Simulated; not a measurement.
# Ge4Pt4, r2SCAN: a self-consistent calculation at fixed positions

Program: an electronic-structure code (development build), plane waves with its own PAW datasets. The cell is a known structure type with other elements put in, at an estimated volume. It was generated, and needn't be a real material.

## Input

Lengths are in Å, energies in eV and positions fractional. Keys for the starting density, mixing and convergence are left out.

```yaml
crystal:
  lattice:
    - [6.008352, 0.0, 0.0]
    - [0.0, 5.66406, 0.0]
    - [0.0, 0.0, 3.642995]
  atoms:
    - { symbol: Ge, position: [0.583, 0.177, 0.25] }
    - { symbol: Ge, position: [0.417, 0.823, 0.75] }
    - { symbol: Ge, position: [0.083, 0.323, 0.75] }
    - { symbol: Ge, position: [0.917, 0.677, 0.25] }
    - { symbol: Pt, position: [0.1922, 0.9956, 0.25] }
    - { symbol: Pt, position: [0.8078, 0.0044, 0.75] }
    - { symbol: Pt, position: [0.6922, 0.5044, 0.75] }
    - { symbol: Pt, position: [0.3078, 0.4956, 0.25] }
kpoints:
  mp_grid: { grid: [3, 3, 5], shift: [0.5, 0.0, 0.0] }
magnetization:
  spin_polarized: false
scf:
  occupations: { method: fermi_dirac }
  lower_state_search: "off"
hamiltonian:
  pseudopotentials: { kind: paw }
  xc: r2scan
basis:
  ecutwfc: 500
```

## Result

- Free energy: -67362.2399 eV per cell, -8420.2800 eV per atom (its zero depends on the PAW datasets)
- Energy extrapolated to zero smearing: -67362.2062 eV per cell
- Valence electrons: 128
- k-points at the start of the run: 12
- Spin: not polarised

Electrons near each atom are the smooth valence density's integral over a sphere (radii in Å: Ge 1.40, Pt 1.40). The spheres may overlap, only waves up to 11 Å⁻¹ are summed, and the values aren't ionic charges.

| Atom | Electrons |
|---|---|
| Ge 1 | 13.36 |
| Ge 2 | 13.36 |
| Ge 3 | 13.36 |
| Ge 4 | 13.36 |
| Pt 5 | 17.34 |
| Pt 6 | 17.34 |
| Pt 7 | 17.34 |
| Pt 8 | 17.34 |

Long-wave Fourier components of the smooth valence density, as its integral over the cell times exp(-iG·r), in electrons:

| h k l | d, Å | Re | Im |
|---|---|---|---|
| 1 1 0 | 4.121 | 2.14 | 0.00 |
| 1 -1 0 | 4.121 | 2.14 | 0.00 |
| 1 0 1 | 3.115 | -22.5 | 0.00 |
| 1 0 -1 | 3.115 | 22.5 | 0.00 |
| 2 0 0 | 3.004 | -13.3 | 0.00 |
| 0 2 0 | 2.832 | 18.4 | 0.00 |
| 1 1 1 | 2.729 | 28.7 | 0.00 |
| 1 1 -1 | 2.729 | -28.7 | 0.00 |
| 1 -1 1 | 2.729 | -28.7 | 0.00 |
| 1 -1 -1 | 2.729 | 28.7 | 0.00 |
| 2 1 0 | 2.654 | -27.0 | 0.00 |
| 2 -1 0 | 2.654 | 27.0 | 0.00 |
| 1 2 0 | 2.562 | 15.9 | 0.00 |
| 1 -2 0 | 2.562 | -15.9 | 0.00 |

This state isn't known to be the ground state.
